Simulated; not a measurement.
# Co4F8, a composed functional: a self-consistent calculation at fixed positions

Program: an electronic-structure code (development build), plane waves with its own PAW datasets. The cell is a known structure type with other elements put in, at an estimated volume. It was generated, and needn't be a real material.

## Input

Lengths are in Å, energies in eV and positions fractional. Keys for the starting density, mixing and convergence are left out.

```yaml
crystal:
  lattice:
    - [3.812506, 0.0, 4.549007]
    - [0.0, 4.527385, 0.0]
    - [2.745216, 0.0, -4.549007]
  atoms:
    - { symbol: Co, position: [0.0, 0.0, 0.0], spin: 3.0 }
    - { symbol: Co, position: [0.5, 0.0, 0.5], spin: -3.0 }
    - { symbol: Co, position: [0.0, 0.5, 0.5], spin: 3.0 }
    - { symbol: Co, position: [0.5, 0.5, 0.0], spin: -3.0 }
    - { symbol: F, position: [0.1279, 0.2968, 0.8328] }
    - { symbol: F, position: [0.6279, 0.2968, 0.3328] }
    - { symbol: F, position: [0.3721, 0.7968, 0.1672] }
    - { symbol: F, position: [0.8721, 0.7968, 0.6672] }
    - { symbol: F, position: [0.3721, 0.7032, 0.6672] }
    - { symbol: F, position: [0.8721, 0.7032, 0.1672] }
    - { symbol: F, position: [0.1279, 0.2032, 0.3328] }
    - { symbol: F, position: [0.6279, 0.2032, 0.8328] }
kpoints:
  mp_grid: { grid: [3, 4, 4], shift: [0.0, 0.0, 0.0] }
magnetization:
  spin_polarized: true
scf:
  occupations: { method: fermi_dirac, width: 0.0608 }
hamiltonian:
  pseudopotentials: { kind: paw }
  xc: { exchange: r2scan, correlation: pbesol }
basis:
  ecutwfc: 500
```

## Result

- Free energy: -27037.0084 eV per cell, -2253.0840 eV per atom (its zero depends on the PAW datasets)
- Energy extrapolated to zero smearing: -27037.0084 eV per cell
- Valence electrons: 124
- k-points at the start of the run: 21
- Spin: collinear
- Total spin moment of the cell: about 0.0 μB

Electrons near each atom are the smooth valence density's integral over a sphere (radii in Å: Co 1.39, F 0.96). The spheres may overlap, only waves up to 11 Å⁻¹ are summed, and the values aren't ionic charges. The spin moments are the program's own, from other spheres that don't overlap.

| Atom | Electrons | Spin moment, μB |
|---|---|---|
| Co 1 | 16.77 | 2.54 |
| Co 2 | 16.77 | -2.54 |
| Co 3 | 16.77 | 2.54 |
| Co 4 | 16.77 | -2.54 |
| F 5 | 6.81 | 0.06 |
| F 6 | 6.81 | -0.06 |
| F 7 | 6.81 | -0.06 |
| F 8 | 6.81 | 0.06 |
| F 9 | 6.81 | -0.06 |
| F 10 | 6.81 | 0.06 |
| F 11 | 6.81 | 0.06 |
| F 12 | 6.81 | -0.06 |

Long-wave Fourier components of the smooth valence density, as the integral over the cell of the density times exp(-iG·r), in electrons:

| h k l | d, Å | Re | Im |
|---|---|---|---|
| 1 1 -1 | 3.209 | 54.8 | 0.00 |
| 1 -1 -1 | 3.209 | 54.8 | 0.00 |
| 2 0 0 | 2.807 | 46.5 | 0.00 |
| 1 1 1 | 2.644 | 35.1 | 0.00 |
| 1 -1 1 | 2.644 | 35.1 | 0.00 |
| 0 0 2 | 2.513 | 25.3 | 0.00 |
| 2 1 0 | 2.386 | -36.2 | 0.00 |
| 2 -1 0 | 2.386 | 36.2 | 0.00 |
| 2 0 -2 | 2.275 | 11.9 | 0.00 |
| 0 2 0 | 2.264 | 12.3 | 0.00 |
| 0 1 2 | 2.197 | 29.2 | 0.00 |
| 0 1 -2 | 2.197 | -29.2 | 0.00 |
| 2 1 -2 | 2.032 | 16.8 | 0.00 |
| 2 -1 -2 | 2.032 | -16.8 | 0.00 |

A later search on this cell and these settings reached a state 5.7 meV per atom lower, so the state above isn't the ground state.
